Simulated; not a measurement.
# RuSr2H6, PBE: a self-consistent calculation at fixed positions

Program: an electronic-structure code (development build), plane waves with its own PAW datasets. The cell is a slab in vacuum. It was generated, and needn't be a real material.

## Input

Lengths are in Å, energies in eV and positions fractional. Keys for the starting density, mixing and convergence are left out.

```yaml
crystal:
  lattice:
    - [5.44252, 0.0, 0.0]
    - [-2.547495, -4.516888, 0.0]
    - [0.0, 0.0, 17.330359]
  atoms:
    - { symbol: Ru, position: [0.173444, 0.832738, 0.125487] }
    - { symbol: Sr, position: [0.50747, 0.491789, 0.192488] }
    - { symbol: Sr, position: [0.854097, 0.161144, 0.06372] }
    - { symbol: H, position: [0.322261, 0.13601, 0.070139] }
    - { symbol: H, position: [0.470771, 0.963956, 0.181169] }
    - { symbol: H, position: [0.021378, 0.524753, 0.186332] }
    - { symbol: H, position: [0.880027, 0.660757, 0.071983] }
    - { symbol: H, position: [0.007631, 0.952006, 0.1835] }
    - { symbol: H, position: [0.317523, 0.674646, 0.07339] }
kpoints:
  mp_grid: { grid: [4, 4, 1], shift: [0.5, 0.0, 0.0] }
magnetization:
  spin_polarized: false
scf:
  occupations: { method: fermi_dirac, width: 0.0122 }
  lower_state_search: "off"
hamiltonian:
  pseudopotentials: { kind: paw }
  xc: pbe
basis:
  ecutwfc: 420
```

## Result

- Free energy: -13066.0186 eV per cell, -1451.7798 eV per atom (its zero depends on the PAW datasets)
- Energy extrapolated to zero smearing: -13066.0186 eV per cell
- Valence electrons: 42
- k-points at the start of the run: 8
- Spin: not polarised

Electrons near each atom are the smooth valence density's integral over a sphere (radii in Å: Ru 1.40, Sr 1.40, H 0.66). The spheres may overlap, only waves up to 11 Å⁻¹ are summed, and the values aren't ionic charges.

| Atom | Electrons |
|---|---|
| Ru 1 | 15.71 |
| Sr 2 | 8.00 |
| Sr 3 | 8.01 |
| H 4 | 0.69 |
| H 5 | 0.69 |
| H 6 | 0.67 |
| H 7 | 0.70 |
| H 8 | 0.70 |
| H 9 | 0.70 |

Long-wave Fourier components of the smooth valence density, as its integral over the cell times exp(-iG·r), in electrons:

| h k l | d, Å | Re | Im |
|---|---|---|---|
| 0 0 1 | 17.330 | 27.4 | -28.1 |
| 0 0 2 | 8.665 | -0.72 | -32.0 |
| 0 0 3 | 5.777 | -16.2 | -15.4 |
| 1 0 0 | 4.740 | 4.25 | -7.31 |
| 1 -1 0 | 4.582 | -3.68 | -6.62 |
| 1 0 1 | 4.573 | -0.69 | -4.61 |
| 1 0 -1 | 4.573 | 12.2 | -3.70 |
| 0 1 0 | 4.517 | 3.87 | 6.68 |
| 1 -1 1 | 4.430 | -11.4 | -2.59 |
| 1 -1 -1 | 4.430 | 1.45 | -3.80 |
| 0 1 1 | 4.371 | 11.5 | 3.15 |
| 0 1 -1 | 4.371 | -0.85 | 4.00 |
| 0 0 4 | 4.333 | -12.7 | 0.18 |
| 1 0 2 | 4.159 | -1.48 | -1.90 |

This state isn't known to be the ground state.
